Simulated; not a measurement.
# Ag2In4, a composed functional: a self-consistent calculation at fixed positions

Program: an electronic-structure code (development build), plane waves with its own PAW datasets. The cell is a known structure type with other elements put in, then strained and with its atoms displaced. It was generated, and needn't be a real material.

## Input

Lengths are in Å, energies in eV and positions fractional. Keys for the starting density, mixing and convergence are left out.

```yaml
crystal:
  lattice:
    - [-0.000882, 3.96278, 3.964151]
    - [3.960371, -0.000982, 3.96425]
    - [3.959389, 3.961897, 1.0e-06]
  atoms:
    - { symbol: Ag, position: [0.01806, 0.969385, 0.991002] }
    - { symbol: Ag, position: [0.258463, 0.234179, 0.247987] }
    - { symbol: In, position: [0.632671, 0.62563, 0.623907] }
    - { symbol: In, position: [0.107585, 0.633671, 0.617498] }
    - { symbol: In, position: [0.62179, 0.609757, 0.130481] }
    - { symbol: In, position: [0.610159, 0.134109, 0.630147] }
kpoints:
  mp_grid: { grid: [4, 4, 4], shift: [0.0, 0.0, 0.0] }
magnetization:
  spin_polarized: false
scf:
  occupations: { method: fermi_dirac }
  lower_state_search: "off"
hamiltonian:
  pseudopotentials: { kind: paw }
  xc: { exchange: rpw86, correlation: pbe }
basis:
  ecutwfc: 420
```

## Result

- Free energy: -37853.3893 eV per cell, -6308.8982 eV per atom (its zero depends on the PAW datasets)
- Energy extrapolated to zero smearing: -37853.3215 eV per cell
- Valence electrons: 90
- k-points at the start of the run: 36
- Spin: not polarised

Electrons near each atom are the smooth valence density's integral over a sphere (radii in Å: Ag 1.40, In 1.40). The spheres may overlap, only waves up to 11 Å⁻¹ are summed, and the values aren't ionic charges.

| Atom | Electrons |
|---|---|
| Ag 1 | 17.95 |
| Ag 2 | 17.94 |
| In 3 | 11.70 |
| In 4 | 11.70 |
| In 5 | 11.69 |
| In 6 | 11.69 |

Long-wave Fourier components of the smooth valence density, as its integral over the cell times exp(-iG·r), in electrons:

| h k l | d, Å | Re | Im |
|---|---|---|---|
| 0 1 0 | 4.576 | 2.26 | 0.76 |
| 1 0 0 | 4.576 | 1.00 | -3.07 |
| 1 1 1 | 4.575 | 2.25 | 2.14 |
| 0 0 1 | 4.575 | 1.41 | -1.14 |
| 1 1 0 | 3.964 | -0.29 | 0.54 |
| 1 0 1 | 3.963 | -1.14 | -0.34 |
| 0 1 1 | 3.960 | -0.15 | 1.94 |
| 0 1 -1 | 2.803 | 23.9 | 1.13 |
| 2 1 1 | 2.803 | 24.1 | 0.91 |
| 1 -1 0 | 2.802 | 23.5 | -8.54 |
| 1 2 1 | 2.802 | 23.1 | 8.10 |
| 1 0 -1 | 2.802 | 23.8 | -3.17 |
| 1 1 2 | 2.801 | 23.7 | 3.96 |
| 1 2 0 | 2.390 | 16.2 | 21.9 |

This state isn't known to be the ground state.
